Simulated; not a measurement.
# Ni2YS2, r2SCAN: a self-consistent calculation at fixed positions

Program: an electronic-structure code (development build), plane waves with its own PAW datasets. The cell is a known structure type with other elements put in, at an estimated volume. It was generated, and needn't be a real material.

## Input

Lengths are in Å, energies in eV and positions fractional. Keys for the starting density, mixing and convergence are left out.

```yaml
crystal:
  lattice:
    - [1.95266, 3.382106, 0.0]
    - [-1.95266, 3.382106, 0.0]
    - [0.0, 0.0, 6.465585]
  atoms:
    - { symbol: Ni, position: [0.3333, 0.3334, 0.37649] }
    - { symbol: Ni, position: [0.6667, 0.6666, 0.62351] }
    - { symbol: "Y", position: [0.0, 0.0, 0.0] }
    - { symbol: S, position: [0.3333, 0.3334, 0.7463] }
    - { symbol: S, position: [0.6667, 0.6666, 0.2537] }
kpoints:
  mp_grid: { grid: [5, 5, 3], shift: [0.0, 0.0, 0.0] }
magnetization:
  spin_polarized: false
scf:
  occupations: { method: fermi_dirac }
  lower_state_search: "off"
hamiltonian:
  pseudopotentials: { kind: paw }
  xc: r2scan
basis:
  ecutwfc: 500
```

## Result

- Free energy: -17367.2067 eV per cell, -3473.4413 eV per atom (its zero depends on the PAW datasets)
- Energy extrapolated to zero smearing: -17367.1291 eV per cell
- Valence electrons: 59
- k-points at the start of the run: 24
- Spin: not polarised

Electrons near each atom are the smooth valence density's integral over a sphere (radii in Å: Ni 1.38, Y 1.40, S 1.32). The spheres may overlap, only waves up to 11 Å⁻¹ are summed, and the values aren't ionic charges.

| Atom | Electrons |
|---|---|
| Ni 1 | 17.63 |
| Ni 2 | 17.63 |
| Y 3 | 8.82 |
| S 4 | 5.56 |
| S 5 | 5.56 |

Long-wave Fourier components of the smooth valence density, as its integral over the cell times exp(-iG·r), in electrons:

| h k l | d, Å | Re | Im |
|---|---|---|---|
| 0 0 1 | 6.466 | -15.3 | 0.00 |
| 0 1 0 | 3.382 | -11.6 | 0.00 |
| 1 0 0 | 3.382 | -11.6 | 0.00 |
| 1 1 0 | 3.382 | -11.6 | 0.00 |
| 0 0 2 | 3.233 | 0.27 | 0.00 |
| 0 1 1 | 2.997 | 2.90 | 0.00 |
| 0 1 -1 | 2.997 | 27.0 | 0.00 |
| 1 0 1 | 2.997 | 2.89 | 0.00 |
| 1 0 -1 | 2.997 | 27.0 | 0.00 |
| 1 1 1 | 2.997 | 27.0 | 0.00 |
| 1 1 -1 | 2.997 | 2.89 | 0.00 |
| 0 1 2 | 2.337 | 25.5 | 0.00 |
| 0 1 -2 | 2.337 | -15.5 | 0.00 |
| 1 0 2 | 2.337 | 25.5 | 0.00 |

This state isn't known to be the ground state.
